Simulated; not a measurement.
# Cs2Lu2Cd2Se6, a composed functional: a self-consistent calculation at fixed positions

Program: an electronic-structure code (development build), plane waves with its own PAW datasets. The cell is a known structure type with other elements put in, then strained and with its atoms displaced. It was generated, and needn't be a real material.

## Input

Lengths are in Å, energies in eV and positions fractional. Keys for the starting density, mixing and convergence are left out.

```yaml
crystal:
  lattice:
    - [4.235966, 0.028721, -0.006488]
    - [2.063563, -8.097838, -0.097431]
    - [0.017042, -0.130556, -11.204765]
  atoms:
    - { symbol: Cs, position: [0.737757, 0.491914, 0.242902] }
    - { symbol: Cs, position: [0.233793, 0.499401, 0.75283] }
    - { symbol: Lu, position: [0.999651, 0.001403, 0.489165] }
    - { symbol: Lu, position: [0.997838, 0.997733, 0.000134] }
    - { symbol: Cd, position: [0.46569, 0.082783, 0.238497] }
    - { symbol: Cd, position: [0.550314, 0.905985, 0.744997] }
    - { symbol: Se, position: [0.373005, 0.23945, 0.460101] }
    - { symbol: Se, position: [0.638471, 0.749085, 0.95929] }
    - { symbol: Se, position: [0.601113, 0.758418, 0.53669] }
    - { symbol: Se, position: [0.374567, 0.234354, 0.045869] }
    - { symbol: Se, position: [0.108206, 0.871479, 0.254365] }
    - { symbol: Se, position: [0.928854, 0.119703, 0.760426] }
kpoints:
  mp_grid: { grid: [5, 3, 2], shift: [0.5, 0.0, 0.5] }
magnetization:
  spin_polarized: false
scf:
  occupations: { method: fermi_dirac }
  lower_state_search: "off"
hamiltonian:
  pseudopotentials: { kind: paw }
  xc: { exchange: { slater: 0.88, rpw86: 0.12 }, correlation: pbesol }
basis:
  ecutwfc: 420
```

## Result

- Free energy: -88353.3912 eV per cell, -7362.7826 eV per atom (its zero depends on the PAW datasets)
- Energy extrapolated to zero smearing: -88353.3912 eV per cell
- Valence electrons: 204
- k-points at the start of the run: 15
- Spin: not polarised

Electrons near each atom are the smooth valence density's integral over a sphere (radii in Å: Cs 1.40, Lu 1.40, Cd 1.40, Se 1.40). The spheres may overlap, only waves up to 11 Å⁻¹ are summed, and the values aren't ionic charges.

| Atom | Electrons |
|---|---|
| Cs 1 | 6.66 |
| Cs 2 | 6.67 |
| Lu 3 | 22.71 |
| Lu 4 | 22.71 |
| Cd 5 | 18.83 |
| Cd 6 | 18.76 |
| Se 7 | 14.94 |
| Se 8 | 14.94 |
| Se 9 | 14.95 |
| Se 10 | 15.03 |
| Se 11 | 15.00 |
| Se 12 | 14.96 |

Long-wave Fourier components of the smooth valence density, as its integral over the cell times exp(-iG·r), in electrons:

| h k l | d, Å | Re | Im |
|---|---|---|---|
| 0 0 1 | 11.202 | 1.68 | -2.41 |
| 0 1 0 | 8.110 | 88.1 | 1.54 |
| 0 1 1 | 6.643 | -13.4 | -3.42 |
| 0 1 -1 | 6.498 | 14.0 | 0.87 |
| 0 0 2 | 5.601 | 17.5 | 1.35 |
| 0 1 2 | 4.660 | 6.05 | 0.86 |
| 0 1 -2 | 4.559 | 8.64 | -1.73 |
| 1 0 0 | 4.112 | -5.97 | -1.53 |
| 1 1 0 | 4.085 | -3.38 | -3.14 |
| 0 2 0 | 4.055 | 12.3 | -1.27 |
| 1 0 -1 | 3.863 | 23.3 | 1.05 |
| 1 0 1 | 3.857 | -19.5 | 4.45 |
| 1 1 1 | 3.849 | 12.2 | -0.14 |
| 0 2 1 | 3.842 | -2.45 | -5.15 |

This state isn't known to be the ground state.
